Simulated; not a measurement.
# Se2Pt, r2SCAN: a self-consistent calculation at fixed positions

Program: an electronic-structure code (development build), plane waves with its own PAW datasets. The cell is strained, with displaced atoms. It was generated, and needn't be a real material.

## Input

Lengths are in Å, energies in eV and positions fractional. Keys for the starting density, mixing and convergence are left out.

```yaml
crystal:
  lattice:
    - [3.788124, -0.02612, 0.019684]
    - [-1.916682, 3.25476, 0.00092]
    - [0.026567, 0.016772, 4.889302]
  atoms:
    - { symbol: Se, position: [0.475981, 0.755854, 0.288307] }
    - { symbol: Se, position: [0.680574, 0.303574, 0.747296] }
    - { symbol: Pt, position: [0.003845, 0.981059, 0.945765] }
kpoints:
  mp_grid: { grid: [6, 6, 4], shift: [0.0, 0.5, 0.5] }
magnetization:
  spin_polarized: false
scf:
  occupations: { method: fermi_dirac }
  lower_state_search: "off"
hamiltonian:
  pseudopotentials: { kind: paw }
  xc: r2scan
basis:
  ecutwfc: 500
```

## Result

- Free energy: -23493.0775 eV per cell, -7831.0258 eV per atom (its zero depends on the PAW datasets)
- Energy extrapolated to zero smearing: -23493.0524 eV per cell
- Valence electrons: 50
- k-points at the start of the run: 72
- Spin: not polarised

Electrons near each atom are the smooth valence density's integral over a sphere (radii in Å: Se 1.40, Pt 1.40). The spheres may overlap, only waves up to 11 Å⁻¹ are summed, and the values aren't ionic charges.

| Atom | Electrons |
|---|---|
| Se 1 | 15.00 |
| Se 2 | 15.36 |
| Pt 3 | 17.25 |

Long-wave Fourier components of the smooth valence density, as its integral over the cell times exp(-iG·r), in electrons:

| h k l | d, Å | Re | Im |
|---|---|---|---|
| 0 0 1 | 4.889 | 10.3 | 5.21 |
| 1 -1 0 | 3.290 | 1.29 | 1.59 |
| 1 0 0 | 3.251 | -4.41 | 8.30 |
| 0 1 0 | 3.241 | 8.16 | 2.00 |
| 1 -1 1 | 2.737 | 27.1 | -5.68 |
| 1 0 1 | 2.723 | 1.09 | 8.76 |
| 1 -1 -1 | 2.722 | -7.46 | -1.40 |
| 0 1 1 | 2.710 | 28.1 | -1.52 |
| 0 1 -1 | 2.693 | -9.78 | -0.68 |
| 1 0 -1 | 2.691 | 22.1 | -8.71 |
| 0 0 2 | 2.445 | -10.9 | 9.50 |
| 1 -1 2 | 1.968 | 8.38 | 1.46 |
| 1 0 2 | 1.966 | 15.6 | -5.50 |
| 0 1 2 | 1.958 | 2.76 | 5.08 |

This state isn't known to be the ground state.
